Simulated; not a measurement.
# TiInAu2, a composed functional: a self-consistent calculation at fixed positions

Program: an electronic-structure code (development build), plane waves with its own PAW datasets. The cell is strained, with displaced atoms. It was generated, and needn't be a real material.

## Input

Lengths are in Å, energies in eV and positions fractional. Keys for the starting density, mixing and convergence are left out.

```yaml
crystal:
  lattice:
    - [-0.015454, 3.237992, 3.224744]
    - [3.213504, -0.015904, 3.225194]
    - [3.2114, 3.236338, -0.0138]
  atoms:
    - { symbol: Ti, position: [0.42475, 0.550037, 0.484483] }
    - { symbol: In, position: [0.969447, 0.039671, 0.961134] }
    - { symbol: Au, position: [0.274905, 0.288905, 0.220491] }
    - { symbol: Au, position: [0.802769, 0.701467, 0.756153] }
kpoints:
  mp_grid: { grid: [5, 5, 5], shift: [0.0, 0.0, 0.0] }
magnetization:
  spin_polarized: false
scf:
  occupations: { method: tetrahedron }
  lower_state_search: "off"
hamiltonian:
  pseudopotentials: { kind: paw }
  xc: { exchange: r2scan, correlation: pbe }
basis:
  ecutwfc: 500
```

## Result

- Free energy: -34439.1459 eV per cell, -8609.7865 eV per atom (its zero depends on the PAW datasets)
- Valence electrons: 63
- k-points at the start of the run: 63
- Spin: not polarised

Electrons near each atom are the smooth valence density's integral over a sphere (radii in Å: Ti 1.40, In 1.40, Au 1.40). The spheres may overlap, only waves up to 11 Å⁻¹ are summed, and the values aren't ionic charges.

| Atom | Electrons |
|---|---|
| Ti 1 | 11.07 |
| In 2 | 11.79 |
| Au 3 | 18.15 |
| Au 4 | 18.23 |

Long-wave Fourier components of the smooth valence density, as its integral over the cell times exp(-iG·r), in electrons:

| h k l | d, Å | Re | Im |
|---|---|---|---|
| 0 1 0 | 3.739 | -6.84 | 0.20 |
| 1 0 0 | 3.739 | 3.59 | -2.80 |
| 0 0 1 | 3.736 | 3.32 | 1.55 |
| 1 1 1 | 3.715 | 2.64 | -0.79 |
| 1 0 1 | 3.245 | -10.4 | 11.9 |
| 1 1 0 | 3.232 | -8.36 | 6.02 |
| 0 1 1 | 3.220 | -8.94 | -4.28 |
| 0 1 -1 | 2.295 | 26.3 | -5.65 |
| 1 -1 0 | 2.292 | 24.7 | 2.00 |
| 1 0 -1 | 2.286 | 27.3 | -3.65 |
| 2 1 1 | 2.285 | 25.4 | -0.70 |
| 1 1 2 | 2.280 | 27.5 | 3.12 |
| 1 2 1 | 2.276 | 27.3 | -2.46 |
| 1 -1 1 | 1.959 | 6.68 | -2.03 |

This state isn't known to be the ground state.
